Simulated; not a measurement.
# Zr2O8Ge2, a composed functional: a self-consistent calculation at fixed positions

Program: an electronic-structure code (development build), plane waves with its own PAW datasets. The cell is a known structure type with other elements put in, at an estimated volume, with no exact symmetry. It was generated, and needn't be a real material.

## Input

Lengths are in Å, energies in eV and positions fractional. Keys for the starting density, mixing and convergence are left out.

```yaml
crystal:
  lattice:
    - [0.04196934, 4.75519588, -0.00838526]
    - [4.74725933, 0.04196934, 0.01614452]
    - [2.37711267, 2.40767198, -5.17198472]
  atoms:
    - { symbol: Zr, position: [0.492882, 0.481783, 0.993956] }
    - { symbol: Zr, position: [0.241924, 0.750015, 0.527923] }
    - { symbol: O, position: [0.261779, 0.329308, 0.841978] }
    - { symbol: O, position: [0.076491, 0.126762, 0.339459] }
    - { symbol: O, position: [0.904071, 0.753343, 0.849219] }
    - { symbol: O, position: [0.595824, 0.47293, 0.302101] }
    - { symbol: O, position: [0.456152, 0.923972, 0.665321] }
    - { symbol: O, position: [0.617722, 0.090119, 0.170261] }
    - { symbol: O, position: [0.824662, 0.441617, 0.709141] }
    - { symbol: O, position: [0.159131, 0.726714, 0.170582] }
    - { symbol: Ge, position: [0.032414, 0.986552, 0.964802] }
    - { symbol: Ge, position: [0.761947, 0.25162, 0.484665] }
kpoints:
  mp_grid: { grid: [4, 4, 4], shift: [0.0, 0.0, 0.5] }
magnetization:
  spin_polarized: false
scf:
  occupations: { method: fermi_dirac }
  lower_state_search: "off"
hamiltonian:
  pseudopotentials: { kind: paw }
  xc: { exchange: r2scan, correlation: pbe }
basis:
  ecutwfc: 500
```

## Result

- Free energy: -21551.6750 eV per cell, -1795.9729 eV per atom (its zero depends on the PAW datasets)
- Energy extrapolated to zero smearing: -21551.6750 eV per cell
- Valence electrons: 100
- k-points at the start of the run: 32
- Spin: not polarised

Electrons near each atom are the smooth valence density's integral over a sphere (radii in Å: Zr 1.40, O 0.95, Ge 1.40). The spheres may overlap, only waves up to 11 Å⁻¹ are summed, and the values aren't ionic charges.

| Atom | Electrons |
|---|---|
| Zr 1 | 10.86 |
| Zr 2 | 10.56 |
| O 3 | 6.01 |
| O 4 | 5.99 |
| O 5 | 5.99 |
| O 6 | 5.96 |
| O 7 | 5.96 |
| O 8 | 5.85 |
| O 9 | 5.91 |
| O 10 | 5.93 |
| Ge 11 | 14.88 |
| Ge 12 | 15.04 |

Long-wave Fourier components of the smooth valence density, as the integral over the cell of the density times exp(-iG·r), in electrons:

| h k l | d, Å | Re | Im |
|---|---|---|---|
| 0 0 1 | 5.176 | 2.60 | 2.78 |
| 1 0 1 | 4.327 | 5.72 | -3.06 |
| 0 1 0 | 4.326 | 2.49 | -4.19 |
| 1 0 0 | 4.315 | 4.61 | 1.19 |
| 0 1 1 | 4.303 | -3.24 | 4.34 |
| 1 1 1 | 3.389 | 0.06 | 0.09 |
| 1 -1 0 | 3.330 | -2.61 | -10.3 |
| 1 1 0 | 2.838 | 26.8 | -0.89 |
| 1 1 2 | 2.833 | 28.2 | 5.24 |
| 1 -1 1 | 2.810 | 29.2 | -2.76 |
| 0 1 -1 | 2.800 | 6.89 | 8.24 |
| 1 0 2 | 2.797 | 3.96 | 10.7 |
| 1 -1 -1 | 2.791 | 26.1 | -5.68 |
| 1 0 -1 | 2.788 | 3.40 | -10.8 |

This state isn't known to be the ground state.
